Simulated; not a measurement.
# K2S4Lu2, r2SCAN: a self-consistent calculation at fixed positions

Program: an electronic-structure code (development build), plane waves with its own PAW datasets. The cell is a known structure type with other elements put in, at an estimated volume, with no exact symmetry. It was generated, and needn't be a real material.

## Input

Lengths are in Å, energies in eV and positions fractional. Keys for the starting density, mixing and convergence are left out.

```yaml
crystal:
  lattice:
    - [3.36355972, 0.01004389, -0.0510758]
    - [-1.67308101, 2.9092666, 0.02715483]
    - [-0.25009311, 0.00914389, 16.77309721]
  atoms:
    - { symbol: K, position: [0.958056, 0.892125, 0.97589] }
    - { symbol: K, position: [0.949043, 0.070092, 0.480218] }
    - { symbol: S, position: [0.361827, 0.755389, 0.158155] }
    - { symbol: S, position: [0.727983, 0.339435, 0.651529] }
    - { symbol: S, position: [0.256126, 0.638272, 0.335404] }
    - { symbol: S, position: [0.667832, 0.293911, 0.833474] }
    - { symbol: Lu, position: [0.966292, 0.025956, 0.256907] }
    - { symbol: Lu, position: [0.989446, 0.996043, 0.732333] }
kpoints:
  mp_grid: { grid: [6, 6, 1], shift: [0.0, 0.0, 0.0] }
magnetization:
  spin_polarized: false
scf:
  occupations: { method: fermi_dirac, width: 0.0857 }
  lower_state_search: "off"
hamiltonian:
  pseudopotentials: { kind: paw }
  xc: r2scan
total_charge: 2
basis:
  ecutwfc: 500
```

## Result

- Free energy: -36223.7377 eV per cell, -4527.9672 eV per atom (its zero depends on the PAW datasets)
- Energy extrapolated to zero smearing: -36223.6567 eV per cell
- Valence electrons: 90
- k-points at the start of the run: 20
- Spin: not polarised

Electrons near each atom are the smooth valence density's integral over a sphere (radii in Å: K 1.40, S 1.32, Lu 1.40). The spheres may overlap, only waves up to 11 Å⁻¹ are summed, and the values aren't ionic charges.

| Atom | Electrons |
|---|---|
| K 1 | 7.81 |
| K 2 | 7.82 |
| S 3 | 5.25 |
| S 4 | 5.65 |
| S 5 | 5.73 |
| S 6 | 5.31 |
| Lu 7 | 23.53 |
| Lu 8 | 23.46 |

Long-wave Fourier components of the smooth valence density, as its integral over the cell times exp(-iG·r), in electrons:

| h k l | d, Å | Re | Im |
|---|---|---|---|
| 0 0 1 | 16.767 | -4.09 | 0.01 |
| 0 0 2 | 8.384 | -40.1 | 0.66 |
| 0 0 3 | 5.589 | 9.73 | 2.00 |
| 0 0 4 | 4.192 | 38.6 | 10.4 |
| 0 0 5 | 3.353 | -13.4 | -1.79 |
| 1 0 0 | 2.920 | 39.8 | 7.85 |
| 0 1 0 | 2.914 | 38.4 | -1.48 |
| 1 -1 0 | 2.905 | 33.1 | 8.19 |
| 1 0 -1 | 2.889 | 1.55 | -1.10 |
| 1 -1 -1 | 2.875 | -13.2 | -7.05 |
| 0 1 1 | 2.872 | 1.79 | 5.36 |
| 0 1 -1 | 2.871 | -5.57 | 5.71 |
| 1 0 1 | 2.865 | -8.89 | -0.14 |
| 1 -1 1 | 2.850 | 10.2 | -4.17 |

This state isn't known to be the ground state.
